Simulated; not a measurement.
# ErS, r2SCAN with spin-orbit coupling: a self-consistent calculation at fixed positions

Program: an electronic-structure code (development build), plane waves with its own PAW datasets. The cell is strained, with displaced atoms. It was generated, and needn't be a real material.

## Input

Lengths are in Å, energies in eV and positions fractional. Keys for the starting density, mixing and convergence are left out.

```yaml
crystal:
  lattice:
    - [-0.008085, 2.763894, 2.728779]
    - [2.691918, 0.027455, 2.693239]
    - [2.676329, 2.712765, 0.043043]
  atoms:
    - { symbol: Er, position: [0.970698, 0.052715, 0.010125], spin: 3, spin_axis: [-0.00208, 0.71161, 0.70257] }
    - { symbol: S, position: [0.524837, 0.450318, 0.498196] }
kpoints:
  mp_grid: { grid: [6, 6, 6], shift: [0.5, 0.5, 0.0] }
magnetization:
  noncollinear: true
  spin_orbit: true
scf:
  occupations: { method: fermi_dirac }
hamiltonian:
  pseudopotentials: { kind: paw_fr }
  xc: r2scan
basis:
  ecutwfc: 500
```

## Result

- Free energy: -12987.1417 eV per cell, -6493.5708 eV per atom (its zero depends on the PAW datasets)
- Energy extrapolated to zero smearing: -12987.1014 eV per cell
- Valence electrons: 28
- k-points at the start of the run: 216
- Spin: spinor wavefunctions
- Total spin moment of the cell: about (0.0, 1.9, 1.8) μB

Electrons near each atom are the smooth valence density's integral over a sphere (radii in Å: Er 1.40, S 1.32). The spheres may overlap, only waves up to 11 Å⁻¹ are summed, and the values aren't ionic charges. The spin moments are the program's own, under a smooth weight round each atom that overlaps its neighbours', so an atom can show some of a neighbour's spin and they needn't add up to the total.

| Atom | Electrons | Spin moment (x, y, z), μB |
|---|---|---|
| Er 1 | 20.12 | -0.01, 1.84, 1.82 |
| S 2 | 5.68 | 0.00, 0.00, 0.00 |

Long-wave Fourier components of the smooth valence density, as the integral over the cell of the density times exp(-iG·r), in electrons:

| h k l | d, Å | Re | Im |
|---|---|---|---|
| 1 0 0 | 3.154 | 11.8 | 3.21 |
| 1 1 1 | 3.142 | 11.7 | -3.63 |
| 0 1 0 | 3.100 | 11.3 | -5.73 |
| 0 0 1 | 3.076 | 11.9 | -0.97 |
| 1 0 1 | 2.724 | 15.7 | 1.31 |
| 1 1 0 | 2.689 | 15.4 | -1.63 |
| 0 1 1 | 2.688 | 14.4 | -4.45 |
| 2 1 1 | 1.942 | 10.5 | -0.25 |
| 1 -1 0 | 1.922 | 9.00 | 4.44 |
| 1 1 2 | 1.905 | 9.80 | -2.46 |
| 1 2 1 | 1.904 | 8.73 | -4.62 |
| 1 0 -1 | 1.898 | 9.80 | 2.21 |
| 0 1 -1 | 1.886 | 9.70 | -2.32 |
| 2 0 1 | 1.655 | 7.39 | 2.42 |

This state isn't known to be the ground state. An open f shell has many self-consistent states, and a run often ends in a higher one.
